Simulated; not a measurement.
# Ag2Li4Pb2, a composed functional: a self-consistent calculation at fixed positions

Program: an electronic-structure code (development build), plane waves with its own PAW datasets. The cell is strained, with displaced atoms. It was generated, and needn't be a real material.

## Input

Lengths are in Å, energies in eV and positions fractional. Keys for the starting density, mixing and convergence are left out.

```yaml
crystal:
  lattice:
    - [-3.243906, 6.291104, 3.441379]
    - [3.262514, 0.10243, 3.255126]
    - [3.31734, 3.158466, 0.047605]
  atoms:
    - { symbol: Ag, position: [0.401468, 0.138271, 0.728389] }
    - { symbol: Ag, position: [0.874503, 0.596484, 0.764272] }
    - { symbol: Li, position: [0.119192, 0.371006, 0.261356] }
    - { symbol: Li, position: [0.625751, 0.89729, 0.237318] }
    - { symbol: Pb, position: [0.997125, 0.97765, 0.016759] }
    - { symbol: Pb, position: [0.495885, 0.489284, 0.997892] }
    - { symbol: Li, position: [0.249796, 0.78627, 0.458149] }
    - { symbol: Li, position: [0.735569, 0.247565, 0.51695] }
kpoints:
  mp_grid: { grid: [3, 5, 5], shift: [0.5, 0.0, 0.5] }
magnetization:
  spin_polarized: false
scf:
  occupations: { method: fermi_dirac }
  lower_state_search: "off"
hamiltonian:
  pseudopotentials: { kind: paw }
  xc: { exchange: rpw86, correlation: lyp }
basis:
  ecutwfc: 420
```

## Result

- Free energy: -40042.1540 eV per cell, -5005.2692 eV per atom (its zero depends on the PAW datasets)
- Energy extrapolated to zero smearing: -40042.1153 eV per cell
- Valence electrons: 78
- k-points at the start of the run: 38
- Spin: not polarised

Electrons near each atom are the smooth valence density's integral over a sphere (radii in Å: Ag 1.40, Li 1.40, Pb 1.40). The spheres may overlap, only waves up to 11 Å⁻¹ are summed, and the values aren't ionic charges.

| Atom | Electrons |
|---|---|
| Ag 1 | 18.28 |
| Ag 2 | 18.24 |
| Li 3 | 2.80 |
| Li 4 | 2.84 |
| Pb 5 | 12.27 |
| Pb 6 | 12.31 |
| Li 7 | 2.70 |
| Li 8 | 2.79 |

Long-wave Fourier components of the smooth valence density, as the integral over the cell of the density times exp(-iG·r), in electrons:

| h k l | d, Å | Re | Im |
|---|---|---|---|
| 1 0 0 | 7.545 | -2.09 | 2.26 |
| 0 1 1 | 3.966 | 0.70 | -0.81 |
| 0 1 0 | 3.863 | -1.90 | -2.50 |
| 1 1 1 | 3.790 | 14.1 | -23.4 |
| 1 0 1 | 3.780 | -0.17 | -0.55 |
| 2 0 0 | 3.772 | 19.1 | 24.5 |
| 0 0 1 | 3.712 | 13.5 | 23.3 |
| 1 -1 0 | 3.629 | 9.78 | -26.3 |
| 1 -1 -1 | 3.284 | -10.1 | 3.49 |
| 1 1 0 | 3.275 | -9.99 | 2.88 |
| 2 0 1 | 3.124 | -10.2 | 4.11 |
| 1 0 -1 | 3.011 | 4.42 | 4.17 |
| 2 1 1 | 3.005 | 3.66 | 2.70 |
| 2 -1 0 | 2.887 | 0.75 | -0.28 |

This state isn't known to be the ground state.
